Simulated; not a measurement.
# Ti4P4, a composed functional +U: a self-consistent calculation at fixed positions

Program: an electronic-structure code (development build), plane waves with its own PAW datasets. The cell is strained, with displaced atoms. It was generated, and needn't be a real material.

## Input

Lengths are in Å, energies in eV and positions fractional. Keys for the starting density, mixing and convergence are left out.

```yaml
crystal:
  lattice:
    - [3.450166, -0.128344, -0.121378]
    - [-1.836232, 3.036355, 0.067544]
    - [-0.405977, 0.026475, 11.472521]
  atoms:
    - { symbol: Ti, position: [0.395459, 0.752586, 0.128236] }
    - { symbol: Ti, position: [0.71565, 0.408789, 0.619832] }
    - { symbol: Ti, position: [0.322389, 0.645946, 0.380495] }
    - { symbol: Ti, position: [0.655271, 0.313227, 0.85679] }
    - { symbol: P, position: [0.007703, 0.99031, 0.992761] }
    - { symbol: P, position: [0.953175, 0.979261, 0.498941] }
    - { symbol: P, position: [0.65545, 0.302607, 0.264084] }
    - { symbol: P, position: [0.330247, 0.564383, 0.757163] }
kpoints:
  mp_grid: { grid: [6, 6, 2], shift: [0.5, 0.0, 0.0] }
magnetization:
  spin_polarized: false
scf:
  occupations: { method: fermi_dirac }
  lower_state_search: "off"
hamiltonian:
  pseudopotentials: { kind: paw }
  xc: { exchange: r2scan, correlation: pbesol }
  hubbard:
    projectors: all-electron-ortho-atomic
    sites: [{ species: Ti, l: d, u_eff: 3.73 }]
basis:
  ecutwfc: 500
```

## Result

- Free energy: -13070.2889 eV per cell, -1633.7861 eV per atom (its zero depends on the PAW datasets)
- Energy extrapolated to zero smearing: -13070.2211 eV per cell
- Valence electrons: 68
- k-points at the start of the run: 36
- Spin: not polarised

Electrons near each atom are the smooth valence density's integral over a sphere (radii in Å: Ti 1.40, P 1.39). The spheres may overlap, only waves up to 11 Å⁻¹ are summed, and the values aren't ionic charges.

| Atom | Electrons |
|---|---|
| Ti 1 | 11.05 |
| Ti 2 | 11.29 |
| Ti 3 | 11.46 |
| Ti 4 | 11.50 |
| P 5 | 4.98 |
| P 6 | 5.34 |
| P 7 | 5.18 |
| P 8 | 5.45 |

Eigenvalues of the Hubbard occupation matrices (for one spin):

- Ti 1 3d: 0.14 0.20 0.32 0.33 0.39
- Ti 2 3d: 0.15 0.20 0.31 0.33 0.47
- Ti 3 3d: 0.18 0.23 0.30 0.33 0.43
- Ti 4 3d: 0.16 0.20 0.31 0.35 0.44

Long-wave Fourier components of the smooth valence density, as its integral over the cell times exp(-iG·r), in electrons:

| h k l | d, Å | Re | Im |
|---|---|---|---|
| 0 0 1 | 11.451 | -1.90 | 0.94 |
| 0 0 2 | 5.726 | -1.35 | 1.20 |
| 0 0 3 | 3.817 | -2.97 | -1.81 |
| 1 -1 0 | 3.074 | -11.6 | -0.24 |
| 1 -1 -1 | 3.017 | -16.0 | -2.09 |
| 0 1 0 | 2.966 | -11.9 | 1.67 |
| 1 -1 1 | 2.923 | 13.2 | 2.04 |
| 1 0 0 | 2.882 | -12.6 | 2.48 |
| 0 1 1 | 2.872 | 20.2 | -4.92 |
| 0 1 -1 | 2.871 | -8.46 | 3.94 |
| 0 0 4 | 2.863 | -20.2 | -3.10 |
| 1 0 -1 | 2.835 | 10.8 | -2.65 |
| 1 -1 -2 | 2.783 | 6.26 | 0.88 |
| 1 0 1 | 2.757 | -16.2 | 1.61 |

This state isn't known to be the ground state.
